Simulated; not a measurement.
# Ni2F6Na2, r2SCAN: a self-consistent calculation at fixed positions

Program: an electronic-structure code (development build), plane waves with its own PAW datasets. The cell is a known structure type with other elements put in, at an estimated volume. It was generated, and needn't be a real material.

## Input

Lengths are in Å, energies in eV and positions fractional. Keys for the starting density, mixing and convergence are left out.

```yaml
crystal:
  lattice:
    - [0.0, 4.01122747, 4.01122747]
    - [4.01122747, 0.0, 4.01122747]
    - [4.01122747, 4.01122747, 0.0]
  atoms:
    - { symbol: Ni, position: [0.0, 0.0, 0.0], spin: 2.0 }
    - { symbol: Ni, position: [0.5, 0.5, 0.5], spin: -2.0 }
    - { symbol: F, position: [0.75, 0.25, 0.25] }
    - { symbol: F, position: [0.25, 0.75, 0.75] }
    - { symbol: F, position: [0.25, 0.75, 0.25] }
    - { symbol: F, position: [0.75, 0.25, 0.75] }
    - { symbol: F, position: [0.25, 0.25, 0.75] }
    - { symbol: F, position: [0.75, 0.75, 0.25] }
    - { symbol: Na, position: [0.25, 0.25, 0.25] }
    - { symbol: Na, position: [0.75, 0.75, 0.75] }
kpoints:
  mp_grid: { grid: [4, 4, 4], shift: [0.0, 0.0, 0.0] }
magnetization:
  spin_polarized: true
scf:
  occupations: { method: fermi_dirac, width: 0.0235 }
hamiltonian:
  pseudopotentials: { kind: paw }
  xc: r2scan
basis:
  ecutwfc: 500
```

## Result

- Free energy: -19533.9138 eV per cell, -1953.3914 eV per atom (its zero depends on the PAW datasets)
- Energy extrapolated to zero smearing: -19533.9138 eV per cell
- Valence electrons: 96
- k-points at the start of the run: 8
- Spin: collinear
- Total spin moment of the cell: about 0.0 μB

Electrons near each atom are the smooth valence density's integral over a sphere (radii in Å: Ni 1.38, F 0.96, Na 1.40). The spheres may overlap, only waves up to 11 Å⁻¹ are summed, and the values aren't ionic charges. The spin moments are the program's own, from other spheres that don't overlap.

| Atom | Electrons | Spin moment, μB |
|---|---|---|
| Ni 1 | 17.58 | 1.69 |
| Ni 2 | 17.58 | -1.69 |
| F 3 | 6.76 | 0.00 |
| F 4 | 6.76 | 0.00 |
| F 5 | 6.76 | 0.00 |
| F 6 | 6.76 | 0.00 |
| F 7 | 6.76 | 0.00 |
| F 8 | 6.76 | 0.00 |
| Na 9 | 8.04 | 0.00 |
| Na 10 | 8.04 | 0.00 |

Long-wave Fourier components of the smooth valence density, as the integral over the cell of the density times exp(-iG·r), in electrons:

| h k l | d, Å | Re | Im |
|---|---|---|---|
| 0 1 1 | 4.011 | 27.6 | 0.00 |
| 1 0 1 | 4.011 | 27.6 | 0.00 |
| 1 1 0 | 4.011 | 27.6 | 0.00 |
| 0 1 -1 | 2.836 | 28.4 | 0.00 |
| 1 0 -1 | 2.836 | 28.4 | 0.00 |
| 1 1 2 | 2.836 | 28.4 | 0.00 |
| 1 2 1 | 2.836 | 28.4 | 0.00 |
| 1 -1 0 | 2.836 | 28.4 | 0.00 |
| 2 1 1 | 2.836 | 28.4 | 0.00 |
| 0 0 2 | 2.316 | -16.1 | 0.00 |
| 0 2 0 | 2.316 | -16.1 | 0.00 |
| 2 0 0 | 2.316 | -16.1 | 0.00 |
| 2 2 2 | 2.316 | -16.1 | 0.00 |
| 0 2 2 | 2.006 | 55.9 | 0.00 |

This state isn't known to be the ground state.
